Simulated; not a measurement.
# Co2Br2O6, r2SCAN: a self-consistent calculation at fixed positions

Program: an electronic-structure code (development build), plane waves with its own PAW datasets. The cell is a known structure type with other elements put in, at an estimated volume. It was generated, and needn't be a real material.

## Input

Lengths are in Å, energies in eV and positions fractional. Keys for the starting density, mixing and convergence are left out.

```yaml
crystal:
  lattice:
    - [5.01253517, 0.0, 0.0]
    - [-2.50626709, 4.34098903, 0.0]
    - [-2.50626709, 1.44699667, 4.84713472]
  atoms:
    - { symbol: Co, position: [0.0, 0.0, 0.0] }
    - { symbol: Co, position: [0.5, 0.5, 0.5] }
    - { symbol: Br, position: [0.25, 0.75, 0.75] }
    - { symbol: Br, position: [0.75, 0.25, 0.25] }
    - { symbol: O, position: [0.5383, 0.75, 0.75] }
    - { symbol: O, position: [0.25, 0.0383, 0.75] }
    - { symbol: O, position: [0.9617, 0.4617, 0.75] }
    - { symbol: O, position: [0.4617, 0.25, 0.25] }
    - { symbol: O, position: [0.75, 0.9617, 0.25] }
    - { symbol: O, position: [0.0383, 0.5383, 0.25] }
kpoints:
  mp_grid: { grid: [4, 4, 4], shift: [0.0, 0.0, 0.0] }
magnetization:
  spin_polarized: false
scf:
  occupations: { method: gaussian, width: 0.0174 }
  lower_state_search: "off"
hamiltonian:
  pseudopotentials: { kind: paw }
  xc: r2scan
basis:
  ecutwfc: 500
```

## Result

- Free energy: -19223.5234 eV per cell, -1922.3523 eV per atom (its zero depends on the PAW datasets)
- Energy extrapolated to zero smearing: -19223.5224 eV per cell
- Valence electrons: 84
- k-points at the start of the run: 13
- Spin: not polarised

Electrons near each atom are the smooth valence density's integral over a sphere (radii in Å: Co 1.39, Br 1.40, O 0.95). The spheres may overlap, only waves up to 11 Å⁻¹ are summed, and the values aren't ionic charges.

| Atom | Electrons |
|---|---|
| Co 1 | 16.41 |
| Co 2 | 16.41 |
| Br 3 | 11.73 |
| Br 4 | 11.73 |
| O 5 | 6.11 |
| O 6 | 6.11 |
| O 7 | 6.11 |
| O 8 | 6.11 |
| O 9 | 6.11 |
| O 10 | 6.11 |

Long-wave Fourier components of the smooth valence density, as its integral over the cell times exp(-iG·r), in electrons:

| h k l | d, Å | Re | Im |
|---|---|---|---|
| 0 1 1 | 3.727 | 15.2 | 0.00 |
| 1 -1 0 | 3.727 | 15.2 | 0.00 |
| 1 0 -1 | 3.727 | 15.2 | 0.00 |
| 0 1 -1 | 2.787 | 32.8 | 0.00 |
| 1 0 1 | 2.787 | 32.8 | 0.00 |
| 1 -1 -2 | 2.787 | 32.8 | 0.00 |
| 1 -2 -1 | 2.506 | 15.9 | 0.00 |
| 1 1 0 | 2.506 | 15.9 | 0.00 |
| 2 -1 -1 | 2.506 | 15.9 | 0.00 |
| 0 0 2 | 2.424 | -2.79 | 0.00 |
| 1 -2 0 | 2.226 | 16.8 | 0.00 |
| 1 -2 -2 | 2.226 | -16.8 | 0.00 |
| 2 -1 0 | 2.226 | -16.8 | 0.00 |
| 2 -1 -2 | 2.226 | 16.8 | 0.00 |

This state isn't known to be the ground state.
